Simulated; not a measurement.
# Si4Ta4Rh4, r2SCAN: a self-consistent calculation at fixed positions

Program: an electronic-structure code (development build), plane waves with its own PAW datasets. The cell matches entry 1522285 of the Crystallography Open Database, at 0.962 times its volume per atom.

## Input

Lengths are in Å, energies in eV and positions fractional. Keys for the starting density, mixing and convergence are left out.

```yaml
crystal:
  lattice:
    - [6.28414278, 0.0, 0.0]
    - [0.0, 3.69881919, 0.0]
    - [0.0, 0.0, 7.20415865]
  atoms:
    - { symbol: Si, position: [0.7788, 0.25, 0.6345] }
    - { symbol: Si, position: [0.7212, 0.75, 0.1345] }
    - { symbol: Si, position: [0.2788, 0.25, 0.8655] }
    - { symbol: Si, position: [0.2212, 0.75, 0.3655] }
    - { symbol: Ta, position: [0.0263, 0.25, 0.1728] }
    - { symbol: Ta, position: [0.4737, 0.75, 0.6728] }
    - { symbol: Ta, position: [0.5263, 0.25, 0.3272] }
    - { symbol: Ta, position: [0.9737, 0.75, 0.8272] }
    - { symbol: Rh, position: [0.1473, 0.25, 0.5659] }
    - { symbol: Rh, position: [0.3527, 0.75, 0.0659] }
    - { symbol: Rh, position: [0.6473, 0.25, 0.9341] }
    - { symbol: Rh, position: [0.8527, 0.75, 0.4341] }
kpoints:
  mp_grid: { grid: [3, 5, 3], shift: [0.5, 0.0, 0.5] }
magnetization:
  spin_polarized: false
scf:
  occupations: { method: gaussian, width: 0.0195 }
  lower_state_search: "off"
hamiltonian:
  pseudopotentials: { kind: paw }
  xc: r2scan
basis:
  ecutwfc: 500
```

## Result

- Free energy: -68004.8251 eV per cell, -5667.0688 eV per atom (its zero depends on the PAW datasets)
- Energy extrapolated to zero smearing: -68004.8243 eV per cell
- Valence electrons: 136
- k-points at the start of the run: 12
- Spin: not polarised

Electrons near each atom are the smooth valence density's integral over a sphere (radii in Å: Si 1.40, Ta 1.40, Rh 1.40). The spheres may overlap, only waves up to 11 Å⁻¹ are summed, and the values aren't ionic charges.

| Atom | Electrons |
|---|---|
| Si 1 | 4.34 |
| Si 2 | 4.34 |
| Si 3 | 4.34 |
| Si 4 | 4.34 |
| Ta 5 | 11.26 |
| Ta 6 | 11.26 |
| Ta 7 | 11.26 |
| Ta 8 | 11.26 |
| Rh 9 | 16.88 |
| Rh 10 | 16.88 |
| Rh 11 | 16.88 |
| Rh 12 | 16.88 |

Long-wave Fourier components of the smooth valence density, as its integral over the cell times exp(-iG·r), in electrons:

| h k l | d, Å | Re | Im |
|---|---|---|---|
| 1 0 1 | 4.736 | -14.1 | 0.00 |
| 1 0 -1 | 4.736 | -14.1 | 0.00 |
| 0 0 2 | 3.602 | 14.5 | 0.00 |
| 0 1 1 | 3.291 | -2.88 | 0.00 |
| 0 1 -1 | 3.291 | 2.88 | 0.00 |
| 2 0 0 | 3.142 | 9.08 | 0.00 |
| 1 0 2 | 3.125 | -25.1 | 0.00 |
| 1 0 -2 | 3.125 | 25.1 | 0.00 |
| 1 1 1 | 2.915 | 26.0 | 0.00 |
| 1 1 -1 | 2.915 | 26.0 | 0.00 |
| 1 -1 1 | 2.915 | -26.0 | 0.00 |
| 1 -1 -1 | 2.915 | -26.0 | 0.00 |
| 2 0 1 | 2.880 | 7.84 | 0.00 |
| 2 0 -1 | 2.880 | -7.84 | 0.00 |

This state isn't known to be the ground state.
